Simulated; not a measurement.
# W, a composed functional: a self-consistent calculation at fixed positions

Program: an electronic-structure code (development build), plane waves with its own PAW datasets. The system is an isolated atom, molecule or cluster in a periodic box.

## Input

Lengths are in Å, energies in eV and positions fractional. Keys for the starting density, mixing and convergence are left out.

```yaml
crystal:
  lattice:
    - [9.153051, 0.0, 0.0]
    - [0.0, 10.199819, 0.0]
    - [0.0, 0.0, 10.935185]
  atoms:
    - { symbol: W, position: [0.216032, 0.275754, 0.191589] }
kpoints:
  mp_grid: { grid: [1, 1, 1], shift: [0.0, 0.0, 0.0] }
magnetization:
  spin_polarized: false
scf:
  occupations: { method: gaussian, width: 0.0151 }
  lower_state_search: "off"
hamiltonian:
  pseudopotentials: { kind: paw }
  xc: { exchange: { slater: 0.41, rpw86: 0.59 }, correlation: pbe }
basis:
  ecutwfc: 420
```

## Result

- Free energy: -10276.2068 eV per cell, -10276.2068 eV per atom (its zero depends on the PAW datasets)
- Energy extrapolated to zero smearing: -10276.1862 eV per cell
- Valence electrons: 14
- k-points at the start of the run: 1
- Spin: not polarised

Electrons near each atom are the smooth valence density's integral over a sphere (radii in Å: W 1.40). The spheres may overlap, only waves up to 11 Å⁻¹ are summed, and the values aren't ionic charges.

| Atom | Electrons |
|---|---|
| W 1 | 11.76 |

Long-wave Fourier components of the smooth valence density, as its integral over the cell times exp(-iG·r), in electrons:

| h k l | d, Å | Re | Im |
|---|---|---|---|
| 0 0 1 | 10.935 | 4.72 | -12.3 |
| 0 1 0 | 10.200 | -2.10 | -12.9 |
| 1 0 0 | 9.153 | 2.72 | -12.5 |
| 0 1 1 | 7.459 | -12.0 | -2.51 |
| 0 1 -1 | 7.459 | 10.6 | -6.21 |
| 1 0 1 | 7.019 | -10.1 | -6.64 |
| 1 0 -1 | 7.019 | 12.0 | -1.85 |
| 1 1 0 | 6.812 | -12.0 | -0.62 |
| 1 -1 0 | 6.812 | 11.2 | 4.40 |
| 1 1 1 | 5.782 | -4.62 | 10.4 |
| 1 1 -1 | 5.782 | -3.52 | -10.8 |
| 1 -1 1 | 5.782 | 7.68 | -8.37 |
| 1 -1 -1 | 5.782 | -0.09 | 11.4 |
| 0 0 2 | 5.468 | -8.25 | -7.44 |

This state isn't known to be the ground state.
